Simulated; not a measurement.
# Ca4Sb4Zn2, a composed functional: a self-consistent calculation at fixed positions

Program: an electronic-structure code (development build), plane waves with its own PAW datasets. The cell is a known structure type with other elements put in, at an estimated volume, with no exact symmetry. It was generated, and needn't be a real material.

## Input

Lengths are in Å, energies in eV and positions fractional. Keys for the starting density, mixing and convergence are left out.

```yaml
crystal:
  lattice:
    - [0.00424911, -0.00141136, 6.59783464]
    - [6.68862163, -3.40246718, 3.30396127]
    - [6.68760293, 3.40881681, -3.29533182]
  atoms:
    - { symbol: Ca, position: [0.316582, 0.023616, 0.66534] }
    - { symbol: Ca, position: [0.676554, 0.942213, 0.330809] }
    - { symbol: Ca, position: [0.147852, 0.732262, 0.062258] }
    - { symbol: Ca, position: [0.819334, 0.368616, 0.93576] }
    - { symbol: Sb, position: [0.298014, 0.827387, 0.393032] }
    - { symbol: Sb, position: [0.690298, 0.21589, 0.577068] }
    - { symbol: Sb, position: [0.245221, 0.354363, 0.827695] }
    - { symbol: Sb, position: [0.761922, 0.60001, 0.153767] }
    - { symbol: Zn, position: [0.173853, 0.559828, 0.456405] }
    - { symbol: Zn, position: [0.700181, 0.514223, 0.498954] }
kpoints:
  mp_grid: { grid: [4, 3, 3], shift: [0.0, 0.5, 0.5] }
magnetization:
  spin_polarized: false
scf:
  occupations: { method: fermi_dirac }
  lower_state_search: "off"
hamiltonian:
  pseudopotentials: { kind: paw }
  xc: { exchange: r2scan, correlation: pbe }
basis:
  ecutwfc: 500
```

## Result

- Free energy: -39939.5034 eV per cell, -3993.9503 eV per atom (its zero depends on the PAW datasets)
- Energy extrapolated to zero smearing: -39939.5006 eV per cell
- Valence electrons: 124
- k-points at the start of the run: 19
- Spin: not polarised

Electrons near each atom are the smooth valence density's integral over a sphere (radii in Å: Ca 1.40, Sb 1.40, Zn 1.40). The spheres may overlap, only waves up to 11 Å⁻¹ are summed, and the values aren't ionic charges.

| Atom | Electrons |
|---|---|
| Ca 1 | 8.32 |
| Ca 2 | 8.32 |
| Ca 3 | 8.35 |
| Ca 4 | 8.34 |
| Sb 5 | 13.41 |
| Sb 6 | 13.27 |
| Sb 7 | 13.19 |
| Sb 8 | 13.24 |
| Zn 9 | 11.33 |
| Zn 10 | 11.63 |

Long-wave Fourier components of the smooth valence density, as its integral over the cell times exp(-iG·r), in electrons:

| h k l | d, Å | Re | Im |
|---|---|---|---|
| 0 1 1 | 6.688 | 28.9 | -1.38 |
| 0 0 1 | 6.071 | -22.3 | -4.21 |
| 0 1 0 | 6.066 | -21.1 | 4.79 |
| 1 1 0 | 5.920 | 0.96 | -7.37 |
| 1 0 -1 | 5.914 | 3.94 | 1.98 |
| 1 1 -1 | 4.740 | -8.44 | 0.31 |
| 1 0 0 | 4.737 | -3.88 | 0.97 |
| 1 1 1 | 3.869 | -16.6 | -3.67 |
| 1 2 0 | 3.868 | 13.3 | 5.61 |
| 1 0 -2 | 3.866 | -18.1 | 6.73 |
| 1 -1 -1 | 3.863 | 19.6 | -6.10 |
| 0 1 2 | 3.732 | -18.9 | 0.87 |
| 0 2 1 | 3.729 | -22.9 | 3.21 |
| 1 2 1 | 3.696 | 3.94 | 13.1 |

This state isn't known to be the ground state.
